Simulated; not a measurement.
# RhCs2, PBE: a self-consistent calculation at fixed positions

Program: an electronic-structure code (development build), plane waves with its own PAW datasets. The cell is a known structure type with other elements put in, at an estimated volume. It was generated, and needn't be a real material.

## Input

Lengths are in Å, energies in eV and positions fractional. Keys for the starting density, mixing and convergence are left out.

```yaml
crystal:
  lattice:
    - [2.18107243, 3.7777277, 0.0]
    - [-2.18107243, 3.7777277, 0.0]
    - [0.0, 0.0, 6.20342583]
  atoms:
    - { symbol: Rh, position: [0.0, 0.0, 0.0], spin: 1, spin_axis: [1.0, 0.0, 0.0] }
    - { symbol: Cs, position: [0.3333, 0.3334, 0.227] }
    - { symbol: Cs, position: [0.6667, 0.6666, 0.773] }
kpoints:
  mp_grid: { grid: [5, 5, 3], shift: [0.0, 0.0, 0.5] }
magnetization:
  noncollinear: true
  spin_orbit: false
  spin_spiral: { q: [0.0, 0.0, 0.5] }
scf:
  occupations: { method: fermi_dirac }
hamiltonian:
  pseudopotentials: { kind: paw }
  xc: pbe
basis:
  ecutwfc: 420
```

## Result

- Free energy: -17741.5452 eV per cell, -5913.8484 eV per atom (its zero depends on the PAW datasets)
- Energy extrapolated to zero smearing: -17741.5113 eV per cell
- Valence electrons: 35
- k-points at the start of the run: 24
- Spin: spinor wavefunctions, with every site's spin moment under 0.01 μB

Electrons near each atom are the smooth valence density's integral over a sphere (radii in Å: Rh 1.40, Cs 1.40). The spheres may overlap, only waves up to 11 Å⁻¹ are summed, and the values aren't ionic charges.

| Atom | Electrons |
|---|---|
| Rh 1 | 16.37 |
| Cs 2 | 6.79 |
| Cs 3 | 6.79 |

Long-wave Fourier components of the smooth valence density, as its integral over the cell times exp(-iG·r), in electrons:

| h k l | d, Å | Re | Im |
|---|---|---|---|
| 0 0 1 | 6.203 | 17.3 | 0.00 |
| 0 1 0 | 3.778 | 8.45 | 0.00 |
| 1 0 0 | 3.778 | 8.45 | 0.00 |
| 1 1 0 | 3.778 | 8.45 | 0.00 |
| 0 1 1 | 3.227 | 5.21 | 0.00 |
| 0 1 -1 | 3.227 | 16.9 | 0.00 |
| 1 0 1 | 3.227 | 5.21 | 0.00 |
| 1 0 -1 | 3.227 | 16.9 | 0.00 |
| 1 1 1 | 3.227 | 16.9 | 0.00 |
| 1 1 -1 | 3.227 | 5.21 | 0.00 |
| 0 0 2 | 3.102 | 5.05 | 0.00 |
| 0 1 2 | 2.397 | 9.45 | 0.00 |
| 0 1 -2 | 2.397 | 10.9 | 0.00 |
| 1 0 2 | 2.397 | 9.44 | 0.00 |

This state isn't known to be the ground state.
